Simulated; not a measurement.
# Si3O6, r2SCAN: a self-consistent calculation at fixed positions

Program: an electronic-structure code (development build), plane waves with its own PAW datasets. The cell matches entry 1536389 of the Crystallography Open Database, at 0.997 times its volume per atom.

## Input

Lengths are in Å, energies in eV and positions fractional. Keys for the starting density, mixing and convergence are left out.

```yaml
crystal:
  lattice:
    - [4.9114174, 0.0, 0.0]
    - [-2.45620823, 4.25428054, 0.0]
    - [0.0, 0.0, 5.4019597]
  atoms:
    - { symbol: Si, position: [0.4702, 0.0, 0.3333] }
    - { symbol: Si, position: [0.0, 0.47, 0.6667] }
    - { symbol: O, position: [0.8533, 0.5861, 0.8813] }
    - { symbol: O, position: [0.2674, 0.4137, 0.7859] }
    - { symbol: O, position: [0.7338, 0.1465, 0.549] }
    - { symbol: O, position: [0.414, 0.2679, 0.2159] }
    - { symbol: O, position: [0.1477, 0.7326, 0.4532] }
    - { symbol: Si, position: [0.5306, 0.5305, 0.9999] }
    - { symbol: O, position: [0.5862, 0.8539, 0.118] }
kpoints:
  mp_grid: { grid: [4, 4, 4], shift: [0.0, 0.0, 0.5] }
magnetization:
  spin_polarized: false
scf:
  occupations: { method: fermi_dirac }
  lower_state_search: "off"
hamiltonian:
  pseudopotentials: { kind: paw }
  xc: r2scan
basis:
  ecutwfc: 500
```

## Result

- Free energy: -5340.2784 eV per cell, -593.3643 eV per atom (its zero depends on the PAW datasets)
- Energy extrapolated to zero smearing: -5340.2784 eV per cell
- Valence electrons: 48
- k-points at the start of the run: 32
- Spin: not polarised

Electrons near each atom are the smooth valence density's integral over a sphere (radii in Å: Si 1.40, O 0.95). The spheres may overlap, only waves up to 11 Å⁻¹ are summed, and the values aren't ionic charges.

| Atom | Electrons |
|---|---|
| Si 1 | 7.44 |
| Si 2 | 7.51 |
| O 3 | 6.03 |
| O 4 | 6.03 |
| O 5 | 6.03 |
| O 6 | 6.03 |
| O 7 | 6.04 |
| Si 8 | 7.48 |
| O 9 | 6.03 |

Long-wave Fourier components of the smooth valence density, as its integral over the cell times exp(-iG·r), in electrons:

| h k l | d, Å | Re | Im |
|---|---|---|---|
| 0 0 1 | 5.402 | -0.01 | 0.08 |
| 0 1 0 | 4.254 | -5.50 | -0.01 |
| 1 -1 0 | 4.254 | -5.48 | 0.07 |
| 1 0 0 | 4.253 | -5.49 | 0.00 |
| 0 1 1 | 3.342 | -3.95 | -6.75 |
| 0 1 -1 | 3.342 | -6.72 | 11.7 |
| 1 -1 1 | 3.342 | 7.85 | -0.04 |
| 1 -1 -1 | 3.342 | 13.5 | 0.05 |
| 1 0 1 | 3.342 | -6.78 | 11.8 |
| 1 0 -1 | 3.342 | -3.91 | -6.79 |
| 0 0 2 | 2.701 | 0.02 | 0.00 |
| 1 -2 0 | 2.456 | -5.19 | 9.42 |
| 1 1 0 | 2.456 | -5.12 | 9.30 |
| 2 -1 0 | 2.456 | -5.19 | -9.27 |

This state isn't known to be the ground state.
